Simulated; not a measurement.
# HoTl3, PBE: a self-consistent calculation at fixed positions

Program: an electronic-structure code (development build), plane waves with its own PAW datasets. The cell is strained, with displaced atoms. It was generated, and needn't be a real material.

## Input

Lengths are in Å, energies in eV and positions fractional. Keys for the starting density, mixing and convergence are left out.

```yaml
crystal:
  lattice:
    - [4.539177, -0.001589, -0.081628]
    - [-0.001589, 4.724678, -0.053984]
    - [-0.081628, -0.053984, 4.572586]
  atoms:
    - { symbol: Ho, position: [0.019396, 0.055085, 0.068943], spin: -7.0 }
    - { symbol: Tl, position: [0.972646, 0.427076, 0.554954] }
    - { symbol: Tl, position: [0.472598, 0.910702, 0.501388] }
    - { symbol: Tl, position: [0.531731, 0.505836, 0.026441] }
kpoints:
  mp_grid: { grid: [4, 4, 4], shift: [0.0, 0.0, 0.0] }
magnetization:
  spin_polarized: true
scf:
  occupations: { method: fermi_dirac }
  lower_state_search: "off"
hamiltonian:
  pseudopotentials: { kind: paw }
  xc: pbe
basis:
  ecutwfc: 420
```

## Result

- Free energy: -45651.6583 eV per cell, -11412.9146 eV per atom (its zero depends on the PAW datasets)
- Valence electrons: 60
- Spin: collinear
- Total spin moment of the cell: about -3.5 μB

Electrons near each atom are the smooth valence density's integral over a sphere (radii in Å: Ho 1.40, Tl 1.40). The spheres may overlap, only waves up to 11 Å⁻¹ are summed, and the values aren't ionic charges. The spin moments are the program's own, from other spheres that don't overlap.

| Atom | Electrons | Spin moment, μB |
|---|---|---|
| Ho 1 | 19.00 | -3.46 |
| Tl 2 | 11.45 | 0.01 |
| Tl 3 | 11.42 | 0.01 |
| Tl 4 | 11.44 | 0.01 |

Long-wave Fourier components of the smooth valence density, as its integral over the cell times exp(-iG·r), in electrons:

| h k l | d, Å | Re | Im |
|---|---|---|---|
| 0 1 0 | 4.724 | 5.74 | -4.60 |
| 0 0 1 | 4.569 | 6.10 | -5.35 |
| 1 0 0 | 4.537 | 7.27 | -0.17 |
| 0 1 -1 | 3.323 | 5.60 | 1.63 |
| 1 0 -1 | 3.279 | 6.89 | 2.28 |
| 1 -1 0 | 3.274 | 7.10 | 6.97 |
| 1 1 0 | 3.270 | 8.36 | -17.7 |
| 0 1 1 | 3.247 | 3.76 | -11.6 |
| 1 0 1 | 3.163 | 5.01 | -2.31 |
| 1 1 -1 | 2.714 | 26.6 | 8.35 |
| 1 -1 -1 | 2.674 | 27.4 | 5.72 |
| 1 -1 1 | 2.649 | 27.9 | -10.2 |
| 1 1 1 | 2.608 | 22.8 | -6.31 |
| 0 2 0 | 2.362 | 18.8 | 1.05 |

This state isn't known to be the ground state. An open f shell has many self-consistent states, and a run often ends in a higher one.
